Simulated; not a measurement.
# GdB2Ru3, r2SCAN: a self-consistent calculation at fixed positions

Program: an electronic-structure code (development build), plane waves with its own PAW datasets. The cell matches entry 4331424 of the Crystallography Open Database, at 1.040 times its volume per atom.

## Input

Lengths are in Å, energies in eV and positions fractional. Keys for the starting density, mixing and convergence are left out.

```yaml
crystal:
  lattice:
    - [5.56460078, 0.0, 0.0]
    - [-2.78230039, 4.81908813, 0.0]
    - [0.0, 0.0, 3.06341758]
  atoms:
    - { symbol: Gd, position: [0.0, 0.0, 0.0] }
    - { symbol: B, position: [0.3333, 0.6667, 0.0] }
    - { symbol: B, position: [0.6666, 0.3333, 0.0] }
    - { symbol: Ru, position: [0.5, 0.0, 0.5] }
    - { symbol: Ru, position: [0.5, 0.5, 0.5] }
    - { symbol: Ru, position: [0.0, 0.5, 0.5] }
kpoints:
  mp_grid: { grid: [4, 4, 6], shift: [0.0, 0.0, 0.0] }
magnetization:
  spin_polarized: true
scf:
  occupations: { method: fermi_dirac, width: 0.0162 }
hamiltonian:
  pseudopotentials: { kind: paw }
  xc: r2scan
basis:
  ecutwfc: 500
```

## Result

- Free energy: -27334.2748 eV per cell, -4555.7125 eV per atom (its zero depends on the PAW datasets)
- Energy extrapolated to zero smearing: -27334.2734 eV per cell
- Valence electrons: 72
- k-points at the start of the run: 28
- Spin: collinear
- Total spin moment of the cell: about 6.7 μB

Electrons near each atom are the smooth valence density's integral over a sphere (radii in Å: Gd 1.40, B 1.15, Ru 1.40). The spheres may overlap, only waves up to 11 Å⁻¹ are summed, and the values aren't ionic charges. The spin moments are the program's own, from other spheres that don't overlap.

| Atom | Electrons | Spin moment, μB |
|---|---|---|
| Gd 1 | 15.75 | 7.13 |
| B 2 | 3.05 | 0.01 |
| B 3 | 3.05 | 0.01 |
| Ru 4 | 15.43 | -0.20 |
| Ru 5 | 15.43 | -0.20 |
| Ru 6 | 15.43 | -0.20 |

Long-wave Fourier components of the smooth valence density, as its integral over the cell times exp(-iG·r), in electrons:

| h k l | d, Å | Re | Im |
|---|---|---|---|
| 0 1 0 | 4.819 | -1.15 | 0.00 |
| 1 0 0 | 4.819 | -1.15 | 0.00 |
| 1 -1 0 | 4.819 | -1.15 | 0.00 |
| 0 0 1 | 3.063 | -16.1 | 0.00 |
| 1 1 0 | 2.782 | 2.92 | 0.00 |
| 1 -2 0 | 2.782 | 2.92 | 0.00 |
| 2 -1 0 | 2.782 | 2.92 | 0.00 |
| 0 1 1 | 2.585 | 16.2 | 0.00 |
| 0 1 -1 | 2.585 | 16.2 | 0.00 |
| 1 0 1 | 2.585 | 16.2 | 0.00 |
| 1 0 -1 | 2.585 | 16.2 | 0.00 |
| 1 -1 1 | 2.585 | 16.2 | 0.00 |
| 1 -1 -1 | 2.585 | 16.2 | 0.00 |
| 0 2 0 | 2.409 | 30.1 | 0.00 |

This state isn't known to be the ground state.
